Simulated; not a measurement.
# Mg2Hf2Ba, PBE: a self-consistent calculation at fixed positions

Program: an electronic-structure code (development build), plane waves with its own PAW datasets. The cell is a known structure type with other elements put in, then strained and with its atoms displaced. It was generated, and needn't be a real material.

## Input

Lengths are in Å, energies in eV and positions fractional. Keys for the starting density, mixing and convergence are left out.

```yaml
crystal:
  lattice:
    - [2.303298, 4.013977, -0.002195]
    - [-2.293042, 4.008056, -0.010116]
    - [0.013451, -0.01207, 7.864274]
  atoms:
    - { symbol: Mg, position: [0.317465, 0.340135, 0.597566] }
    - { symbol: Mg, position: [0.615626, 0.680325, 0.394413] }
    - { symbol: Hf, position: [0.300884, 0.390461, 0.292526] }
    - { symbol: Hf, position: [0.7284, 0.658086, 0.718402] }
    - { symbol: Ba, position: [0.988419, 0.015632, 0.011623] }
kpoints:
  mp_grid: { grid: [5, 5, 3], shift: [0.5, 0.0, 0.5] }
magnetization:
  spin_polarized: false
scf:
  occupations: { method: fermi_dirac, width: 0.0439 }
  lower_state_search: "off"
hamiltonian:
  pseudopotentials: { kind: paw }
  xc: pbe
basis:
  ecutwfc: 420
```

## Result

- Free energy: -41231.8950 eV per cell, -8246.3790 eV per atom (its zero depends on the PAW datasets)
- Energy extrapolated to zero smearing: -41231.8711 eV per cell
- Valence electrons: 82
- k-points at the start of the run: 38
- Spin: not polarised

Electrons near each atom are the smooth valence density's integral over a sphere (radii in Å: Mg 1.40, Hf 1.40, Ba 1.40). The spheres may overlap, only waves up to 11 Å⁻¹ are summed, and the values aren't ionic charges.

| Atom | Electrons |
|---|---|
| Mg 1 | 9.41 |
| Mg 2 | 9.33 |
| Hf 3 | 24.02 |
| Hf 4 | 23.92 |
| Ba 5 | 7.44 |

Long-wave Fourier components of the smooth valence density, as its integral over the cell times exp(-iG·r), in electrons:

| h k l | d, Å | Re | Im |
|---|---|---|---|
| 0 0 1 | 7.864 | -18.0 | -0.62 |
| 1 1 0 | 4.011 | -24.1 | 4.52 |
| 1 0 0 | 3.993 | -13.1 | -0.83 |
| 0 1 0 | 3.984 | -29.2 | 4.05 |
| 0 0 2 | 3.932 | -26.0 | 1.97 |
| 1 1 -1 | 3.578 | -6.96 | 7.13 |
| 1 1 1 | 3.569 | 35.5 | -10.8 |
| 1 0 1 | 3.562 | -15.3 | 7.74 |
| 0 1 -1 | 3.560 | 35.7 | -3.92 |
| 1 0 -1 | 3.558 | 42.4 | -1.61 |
| 0 1 1 | 3.547 | -3.11 | 2.77 |
| 1 1 -2 | 2.812 | 18.2 | -6.01 |
| 0 1 -2 | 2.805 | 20.9 | -1.67 |
| 1 1 2 | 2.804 | 17.4 | 0.09 |

This state isn't known to be the ground state.
